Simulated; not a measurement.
# Y3Ge4Li4, PBE with spin-orbit coupling: a self-consistent calculation at fixed positions

Program: an electronic-structure code (development build), plane waves with its own PAW datasets. The cell is a known structure type with other elements put in, at an estimated volume. It was generated, and needn't be a real material.

## Input

Lengths are in Å, energies in eV and positions fractional. Keys for the starting density, mixing and convergence are left out.

```yaml
crystal:
  lattice:
    - [0.0, 6.73172, 0.0]
    - [4.371851, 0.0, 0.0]
    - [2.185926, 3.36586, -7.260947]
  atoms:
    - { symbol: "Y", position: [0.0, 0.0, 0.0] }
    - { symbol: "Y", position: [0.36801, 0.86801, 0.26398] }
    - { symbol: "Y", position: [0.63199, 0.13199, 0.73602] }
    - { symbol: Ge, position: [0.68346, 0.5, 0.0] }
    - { symbol: Ge, position: [0.31654, 0.5, 0.0] }
    - { symbol: Ge, position: [0.21324, 0.21324, 0.57352] }
    - { symbol: Ge, position: [0.78676, 0.78676, 0.42648] }
    - { symbol: Li, position: [0.6407, 0.3298, 0.3404] }
    - { symbol: Li, position: [0.0189, 0.3298, 0.3404] }
    - { symbol: Li, position: [0.3593, 0.6702, 0.6596] }
    - { symbol: Li, position: [0.9811, 0.6702, 0.6596] }
kpoints:
  mp_grid: { grid: [3, 4, 3], shift: [0.0, 0.5, 0.0] }
magnetization:
  noncollinear: true
  spin_orbit: true
scf:
  occupations: { method: fermi_dirac }
hamiltonian:
  pseudopotentials: { kind: paw_fr }
  xc: pbe
basis:
  ecutwfc: 420
```

## Result

- Free energy: -29554.7949 eV per cell, -2686.7995 eV per atom (its zero depends on the PAW datasets)
- Energy extrapolated to zero smearing: -29554.7531 eV per cell
- Valence electrons: 101
- k-points at the start of the run: 36 (the crystal's symmetry wasn't imposed)
- Spin: spinor wavefunctions, with every site's spin moment under 0.01 μB

Electrons near each atom are the smooth valence density's integral over a sphere (radii in Å: Y 1.40, Ge 1.40, Li 1.40). The spheres may overlap, only waves up to 11 Å⁻¹ are summed, and the values aren't ionic charges.

| Atom | Electrons |
|---|---|
| Y 1 | 8.78 |
| Y 2 | 8.83 |
| Y 3 | 8.83 |
| Ge 4 | 13.04 |
| Ge 5 | 13.04 |
| Ge 6 | 12.95 |
| Ge 7 | 12.95 |
| Li 8 | 2.99 |
| Li 9 | 2.99 |
| Li 10 | 2.99 |
| Li 11 | 2.99 |

Long-wave Fourier components of the smooth valence density, as its integral over the cell times exp(-iG·r), in electrons:

| h k l | d, Å | Re | Im |
|---|---|---|---|
| 0 0 1 | 7.261 | 4.61 | 0.00 |
| 1 0 0 | 6.107 | -5.70 | 0.00 |
| 1 0 1 | 6.107 | -5.70 | 0.00 |
| 0 1 1 | 4.186 | -5.06 | 0.00 |
| 0 1 0 | 4.186 | -5.05 | 0.00 |
| 1 0 -1 | 3.930 | -8.98 | 0.00 |
| 1 0 2 | 3.930 | -8.98 | 0.00 |
| 1 1 1 | 3.667 | 20.8 | 0.00 |
| 1 -1 0 | 3.667 | 20.8 | 0.00 |
| 0 0 2 | 3.631 | 24.7 | 0.00 |
| 2 0 1 | 3.366 | 18.6 | 0.00 |
| 1 1 2 | 3.273 | -1.67 | 0.00 |
| 1 -1 -1 | 3.273 | -1.67 | 0.00 |
| 1 1 0 | 3.273 | -1.67 | 0.00 |

This state isn't known to be the ground state.
